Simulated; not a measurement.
# Br4Cr8N4, PBE: a self-consistent calculation at fixed positions

Program: an electronic-structure code (development build), plane waves with its own PAW datasets. The cell is a known structure type with other elements put in, then strained and with its atoms displaced. It was generated, and needn't be a real material.

## Input

Lengths are in Å, energies in eV and positions fractional. Keys for the starting density, mixing and convergence are left out.

```yaml
crystal:
  lattice:
    - [6.143511, 0.179199, -0.140579]
    - [0.220327, 7.612445, 0.019612]
    - [-0.137687, 0.015623, 5.897065]
  atoms:
    - { symbol: Br, position: [0.440995, 0.369064, 0.396474] }
    - { symbol: Br, position: [0.588828, 0.650727, 0.857038] }
    - { symbol: Br, position: [0.11005, 0.842957, 0.902892] }
    - { symbol: Br, position: [0.922501, 0.125701, 0.358225] }
    - { symbol: Cr, position: [0.646304, 0.6871, 0.318356] }
    - { symbol: Cr, position: [0.346275, 0.343617, 0.879441] }
    - { symbol: Cr, position: [0.866076, 0.192443, 0.835031] }
    - { symbol: Cr, position: [0.122961, 0.83467, 0.329607] }
    - { symbol: Cr, position: [0.461768, 0.974345, 0.662552] }
    - { symbol: Cr, position: [0.506028, 0.012906, 0.145509] }
    - { symbol: Cr, position: [0.007797, 0.483864, 0.17306] }
    - { symbol: Cr, position: [0.993594, 0.545488, 0.684241] }
    - { symbol: "N", position: [0.454258, 0.858786, 0.359136] }
    - { symbol: "N", position: [0.544392, 0.117416, 0.884742] }
    - { symbol: "N", position: [0.0517, 0.386513, 0.863197] }
    - { symbol: "N", position: [0.923921, 0.628279, 0.378566] }
kpoints:
  mp_grid: { grid: [3, 3, 3], shift: [0.5, 0.0, 0.0] }
magnetization:
  spin_polarized: false
scf:
  occupations: { method: fermi_dirac }
  lower_state_search: "off"
hamiltonian:
  pseudopotentials: { kind: paw }
  xc: pbe
basis:
  ecutwfc: 420
```

## Result

- Free energy: -39681.3762 eV per cell, -2480.0860 eV per atom (its zero depends on the PAW datasets)
- Energy extrapolated to zero smearing: -39680.8144 eV per cell
- Valence electrons: 160
- k-points at the start of the run: 14
- Spin: not polarised

Electrons near each atom are the smooth valence density's integral over a sphere (radii in Å: Br 1.40, Cr 1.40, N 1.02). The spheres may overlap, only waves up to 11 Å⁻¹ are summed, and the values aren't ionic charges.

| Atom | Electrons |
|---|---|
| Br 1 | 5.98 |
| Br 2 | 6.04 |
| Br 3 | 6.08 |
| Br 4 | 6.06 |
| Cr 5 | 14.25 |
| Cr 6 | 13.52 |
| Cr 7 | 13.20 |
| Cr 8 | 13.35 |
| Cr 9 | 13.66 |
| Cr 10 | 14.12 |
| Cr 11 | 13.85 |
| Cr 12 | 14.29 |
| N 13 | 5.20 |
| N 14 | 5.12 |
| N 15 | 5.38 |
| N 16 | 5.26 |

Long-wave Fourier components of the smooth valence density, as its integral over the cell times exp(-iG·r), in electrons:

| h k l | d, Å | Re | Im |
|---|---|---|---|
| 0 1 0 | 7.603 | -1.07 | 5.62 |
| 1 0 0 | 6.131 | 1.83 | -1.78 |
| 0 0 1 | 5.892 | 6.35 | -2.23 |
| 1 1 0 | 4.914 | -34.1 | -2.26 |
| 0 1 1 | 4.674 | 25.0 | -25.9 |
| 1 -1 0 | 4.642 | -31.9 | -1.97 |
| 0 1 -1 | 4.641 | -28.4 | -19.6 |
| 1 0 -1 | 4.350 | -4.77 | -3.16 |
| 1 0 1 | 4.153 | 1.61 | -2.21 |
| 1 1 -1 | 3.836 | 3.74 | 8.86 |
| 0 2 0 | 3.801 | 12.1 | 2.41 |
| 1 -1 -1 | 3.719 | 6.72 | 15.3 |
| 1 1 1 | 3.715 | -10.2 | 8.37 |
| 1 -1 1 | 3.578 | -11.3 | 4.07 |

This state isn't known to be the ground state.
